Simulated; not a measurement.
# Mn4Pr4Al2, PBE: a self-consistent calculation at fixed positions

Program: an electronic-structure code (development build), plane waves with its own PAW datasets. The cell is a known structure type with other elements put in, at an estimated volume. It was generated, and needn't be a real material.

## Input

Lengths are in Å, energies in eV and positions fractional. Keys for the starting density, mixing and convergence are left out.

```yaml
crystal:
  lattice:
    - [4.90342511, 2.86642101, 0.0]
    - [4.90342511, -2.86642101, 0.0]
    - [1.9034897, 0.0, -7.69742151]
  atoms:
    - { symbol: Mn, position: [0.28106, 0.99858, 0.99405], spin: 4.5 }
    - { symbol: Mn, position: [0.00142, 0.71894, 0.50595], spin: -4.5 }
    - { symbol: Mn, position: [0.71894, 0.00142, 0.00595], spin: 4.5 }
    - { symbol: Mn, position: [0.99858, 0.28106, 0.49405], spin: -4.5 }
    - { symbol: Pr, position: [0.50019, 0.20831, 0.64571], spin: 2.0 }
    - { symbol: Pr, position: [0.79169, 0.49981, 0.85429], spin: -2.0 }
    - { symbol: Pr, position: [0.49981, 0.79169, 0.35429], spin: 2.0 }
    - { symbol: Pr, position: [0.20831, 0.50019, 0.14571], spin: -2.0 }
    - { symbol: Al, position: [0.1252, 0.8748, 0.75] }
    - { symbol: Al, position: [0.8748, 0.1252, 0.25] }
kpoints:
  mp_grid: { grid: [4, 4, 3], shift: [0.5, 0.5, 0.0] }
magnetization:
  spin_polarized: true
scf:
  occupations: { method: fermi_dirac }
hamiltonian:
  pseudopotentials: { kind: paw }
  xc: pbe
basis:
  ecutwfc: 420
```

## Result

- Free energy: -44409.0906 eV per cell, -4440.9091 eV per atom (its zero depends on the PAW datasets)
- Energy extrapolated to zero smearing: -44408.6182 eV per cell
- Valence electrons: 118
- k-points at the start of the run: 24
- Spin: collinear
- Total spin moment of the cell: about -0.5 μB

Electrons near each atom are the smooth valence density's integral over a sphere (radii in Å: Mn 1.40, Pr 1.40, Al 1.40). The spheres may overlap, only waves up to 11 Å⁻¹ are summed, and the values aren't ionic charges. The spin moments are the program's own, from other spheres that don't overlap.

| Atom | Electrons | Spin moment, μB |
|---|---|---|
| Mn 1 | 14.42 | -2.69 |
| Mn 2 | 14.42 | -2.69 |
| Mn 3 | 14.42 | -2.69 |
| Mn 4 | 14.42 | -2.69 |
| Pr 5 | 10.52 | 2.22 |
| Pr 6 | 10.52 | 2.22 |
| Pr 7 | 10.52 | 2.22 |
| Pr 8 | 10.52 | 2.22 |
| Al 9 | 2.16 | 0.05 |
| Al 10 | 2.16 | 0.05 |

Long-wave Fourier components of the smooth valence density, as its integral over the cell times exp(-iG·r), in electrons:

| h k l | d, Å | Re | Im |
|---|---|---|---|
| 0 1 0 | 4.911 | 9.67 | 0.00 |
| 1 0 0 | 4.911 | 9.67 | 0.00 |
| 1 1 0 | 4.760 | -15.6 | 0.00 |
| 0 1 1 | 4.394 | 26.9 | 0.00 |
| 1 0 1 | 4.394 | -26.9 | 0.00 |
| 0 1 -1 | 3.926 | 7.57 | 0.00 |
| 1 0 -1 | 3.926 | -7.57 | 0.00 |
| 0 0 2 | 3.849 | 37.2 | 0.00 |
| 1 1 2 | 3.421 | 20.0 | 0.00 |
| 0 1 2 | 3.230 | 8.80 | 0.00 |
| 1 0 2 | 3.230 | 8.80 | 0.00 |
| 1 -1 0 | 2.866 | -13.7 | 0.00 |
| 0 1 -2 | 2.862 | 25.9 | 0.00 |
| 1 0 -2 | 2.862 | 25.9 | 0.00 |

This state isn't known to be the ground state. An open f shell has many self-consistent states, and a run often ends in a higher one.
